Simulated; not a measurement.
# Cd3Ho, PBE: a self-consistent calculation at fixed positions

Program: an electronic-structure code (development build), plane waves with its own PAW datasets. The cell is a known structure type with other elements put in, then strained and with its atoms displaced. It was generated, and needn't be a real material.

## Input

Lengths are in Å, energies in eV and positions fractional. Keys for the starting density, mixing and convergence are left out.

```yaml
crystal:
  lattice:
    - [-0.002136, 3.741942, 3.742613]
    - [3.736197, 0.000355, 3.740122]
    - [3.734654, 3.737908, 0.001898]
  atoms:
    - { symbol: Cd, position: [0.216094, 0.226537, 0.2196] }
    - { symbol: Cd, position: [0.698163, 0.794447, 0.71664] }
    - { symbol: Ho, position: [0.962147, 0.026573, 0.961255] }
    - { symbol: Cd, position: [0.603988, 0.430324, 0.478817] }
kpoints:
  mp_grid: { grid: [4, 4, 4], shift: [0.0, 0.5, 0.0] }
magnetization:
  spin_polarized: false
scf:
  occupations: { method: fermi_dirac }
  lower_state_search: "off"
hamiltonian:
  pseudopotentials: { kind: paw }
  xc: pbe
basis:
  ecutwfc: 420
```

## Result

- Free energy: -36080.9920 eV per cell, -9020.2480 eV per atom (its zero depends on the PAW datasets)
- Energy extrapolated to zero smearing: -36080.6247 eV per cell
- Valence electrons: 81
- k-points at the start of the run: 32
- Spin: not polarised

Electrons near each atom are the smooth valence density's integral over a sphere (radii in Å: Cd 1.40, Ho 1.40). The spheres may overlap, only waves up to 11 Å⁻¹ are summed, and the values aren't ionic charges.

| Atom | Electrons |
|---|---|
| Cd 1 | 18.77 |
| Cd 2 | 18.75 |
| Ho 3 | 18.93 |
| Cd 4 | 18.75 |

Long-wave Fourier components of the smooth valence density, as its integral over the cell times exp(-iG·r), in electrons:

| h k l | d, Å | Re | Im |
|---|---|---|---|
| 1 0 0 | 4.321 | 1.32 | 13.3 |
| 1 1 1 | 4.317 | -4.94 | 4.55 |
| 0 1 0 | 4.317 | 8.37 | -10.1 |
| 0 0 1 | 4.314 | -0.43 | 1.76 |
| 1 1 0 | 3.740 | 0.75 | -8.27 |
| 1 0 1 | 3.740 | -0.30 | -14.2 |
| 0 1 1 | 3.736 | -1.42 | 5.40 |
| 2 1 1 | 2.646 | 38.6 | 13.5 |
| 1 -1 0 | 2.644 | 39.3 | 1.82 |
| 1 0 -1 | 2.644 | 45.3 | -7.02 |
| 1 2 1 | 2.643 | 45.3 | 13.7 |
| 0 1 -1 | 2.643 | 46.0 | -7.55 |
| 1 1 2 | 2.642 | 42.6 | 20.9 |
| 2 0 1 | 2.256 | 6.03 | 18.6 |

This state isn't known to be the ground state.
